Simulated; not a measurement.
# Sr2InTaO6, a composed functional: a self-consistent calculation at fixed positions

Program: an electronic-structure code (development build), plane waves with its own PAW datasets. The cell is strained, with displaced atoms. It was generated, and needn't be a real material.

## Input

Lengths are in Å, energies in eV and positions fractional. Keys for the starting density, mixing and convergence are left out.

```yaml
crystal:
  lattice:
    - [-0.049404, 4.144548, 4.14248]
    - [4.024389, 0.007132, 4.085944]
    - [4.053175, 4.116798, -0.021654]
  atoms:
    - { symbol: Sr, position: [0.266113, 0.277565, 0.235714] }
    - { symbol: Sr, position: [0.792166, 0.685857, 0.753909] }
    - { symbol: In, position: [0.001831, 0.014029, 0.973677] }
    - { symbol: Ta, position: [0.473648, 0.524524, 0.485462] }
    - { symbol: O, position: [0.746589, 0.235236, 0.279055] }
    - { symbol: O, position: [0.255671, 0.757149, 0.248501] }
    - { symbol: O, position: [0.273699, 0.754887, 0.732869] }
    - { symbol: O, position: [0.735422, 0.271809, 0.754387] }
    - { symbol: O, position: [0.267261, 0.234096, 0.775732] }
    - { symbol: O, position: [0.745778, 0.75264, 0.267085] }
kpoints:
  mp_grid: { grid: [2, 2, 2], shift: [0, 0, 0] }
magnetization:
  spin_polarized: false
scf:
  occupations: { method: methfessel_paxton, width: 0.0178 }
hamiltonian:
  pseudopotentials: { kind: paw }
  xc:
    exchange: hjs_pbesol
    correlation: pbesol
    exx: { coeff: 0.225, omega: 0.295 }
basis:
  ecutwfc: 420
```

## Result

The hybrid ran on the mesh above. Its free energy and density were then corrected to a 4×4×4 mesh, by adding the change that a PBEsol run showed between the two meshes.

- Free energy: -25783.1251 eV per cell, -2578.3125 eV per atom (its zero depends on the PAW datasets)
- Valence electrons: 82
- k-points at the start of the run: 8
- Spin: not polarised

Electrons near each atom are the smooth valence density's integral over a sphere (radii in Å: Sr 1.40, In 1.40, Ta 1.40, O 0.95). The spheres may overlap, only waves up to 11 Å⁻¹ are summed, and the values aren't ionic charges.

| Atom | Electrons |
|---|---|
| Sr 1 | 7.96 |
| Sr 2 | 7.99 |
| In 3 | 12.01 |
| Ta 4 | 11.72 |
| O 5 | 5.71 |
| O 6 | 5.78 |
| O 7 | 5.79 |
| O 8 | 5.73 |
| O 9 | 5.74 |
| O 10 | 5.70 |

Long-wave Fourier components of the smooth valence density, as the integral over the cell of the density times exp(-iG·r), in electrons:

| h k l | d, Å | Re | Im |
|---|---|---|---|
| 1 0 0 | 4.791 | -0.46 | -1.62 |
| 0 0 1 | 4.749 | 0.30 | 0.89 |
| 1 1 1 | 4.715 | 2.42 | -0.24 |
| 0 1 0 | 4.704 | -2.29 | 0.07 |
| 1 0 1 | 4.127 | 15.5 | 2.35 |
| 1 1 0 | 4.124 | 16.0 | -1.00 |
| 0 1 1 | 4.063 | 16.1 | -3.59 |
| 2 1 1 | 2.930 | 13.2 | 0.89 |
| 1 0 -1 | 2.922 | 13.4 | -3.05 |
| 0 1 -1 | 2.905 | 12.4 | -2.93 |
| 1 -1 0 | 2.902 | 12.1 | -0.87 |
| 1 1 2 | 2.888 | 12.8 | 2.18 |
| 1 2 1 | 2.867 | 12.2 | -0.12 |
| 2 1 0 | 2.504 | 0.42 | -1.70 |

This state isn't known to be the ground state.
